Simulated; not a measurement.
# Cd2Cs4Se4, r2SCAN: a self-consistent calculation at fixed positions

Program: an electronic-structure code (development build), plane waves with its own PAW datasets. The cell is a known structure type with other elements put in, at an estimated volume. It was generated, and needn't be a real material.

## Input

Lengths are in Å, energies in eV and positions fractional. Keys for the starting density, mixing and convergence are left out.

```yaml
crystal:
  lattice:
    - [8.150115, 0.0, 0.0]
    - [0.0, 10.286298, 0.0]
    - [0.0, 0.0, 4.691178]
  atoms:
    - { symbol: Cd, position: [0.5, 0.5, 0.0] }
    - { symbol: Cd, position: [0.0, 0.0, 0.0] }
    - { symbol: Cs, position: [0.39222, 0.83311, 0.5] }
    - { symbol: Cs, position: [0.60778, 0.16689, 0.5] }
    - { symbol: Cs, position: [0.89222, 0.66689, 0.5] }
    - { symbol: Cs, position: [0.10778, 0.33311, 0.5] }
    - { symbol: Se, position: [0.23025, 0.59445, 0.0] }
    - { symbol: Se, position: [0.76975, 0.40555, 0.0] }
    - { symbol: Se, position: [0.73025, 0.90555, 0.0] }
    - { symbol: Se, position: [0.26975, 0.09445, 0.0] }
kpoints:
  mp_grid: { grid: [3, 2, 4], shift: [0.0, 0.0, 0.0] }
magnetization:
  spin_polarized: false
scf:
  occupations: { method: gaussian, width: 0.1303 }
  lower_state_search: "off"
hamiltonian:
  pseudopotentials: { kind: paw }
  xc: r2scan
basis:
  ecutwfc: 500
```

## Result

- Free energy: -61203.3314 eV per cell, -6120.3331 eV per atom (its zero depends on the PAW datasets)
- Energy extrapolated to zero smearing: -61203.3314 eV per cell
- Valence electrons: 140
- k-points at the start of the run: 12
- Spin: not polarised

Electrons near each atom are the smooth valence density's integral over a sphere (radii in Å: Cd 1.40, Cs 1.40, Se 1.40). The spheres may overlap, only waves up to 11 Å⁻¹ are summed, and the values aren't ionic charges.

| Atom | Electrons |
|---|---|
| Cd 1 | 18.84 |
| Cd 2 | 18.84 |
| Cs 3 | 6.71 |
| Cs 4 | 6.71 |
| Cs 5 | 6.71 |
| Cs 6 | 6.71 |
| Se 7 | 15.07 |
| Se 8 | 15.07 |
| Se 9 | 15.07 |
| Se 10 | 15.07 |

Long-wave Fourier components of the smooth valence density, as its integral over the cell times exp(-iG·r), in electrons:

| h k l | d, Å | Re | Im |
|---|---|---|---|
| 1 1 0 | 6.388 | 19.3 | 0.00 |
| 1 -1 0 | 6.388 | 19.3 | 0.00 |
| 0 2 0 | 5.143 | 43.4 | 0.00 |
| 0 0 1 | 4.691 | 65.9 | 0.00 |
| 1 2 0 | 4.349 | -38.0 | 0.00 |
| 1 -2 0 | 4.349 | 38.0 | 0.00 |
| 2 0 0 | 4.075 | -15.0 | 0.00 |
| 2 1 0 | 3.789 | -8.30 | 0.00 |
| 2 -1 0 | 3.789 | 8.30 | 0.00 |
| 1 1 1 | 3.781 | 32.3 | 0.00 |
| 1 1 -1 | 3.781 | 32.3 | 0.00 |
| 1 -1 1 | 3.781 | 32.3 | 0.00 |
| 1 -1 -1 | 3.781 | 32.3 | 0.00 |
| 0 2 1 | 3.466 | 54.9 | 0.00 |

This state isn't known to be the ground state.
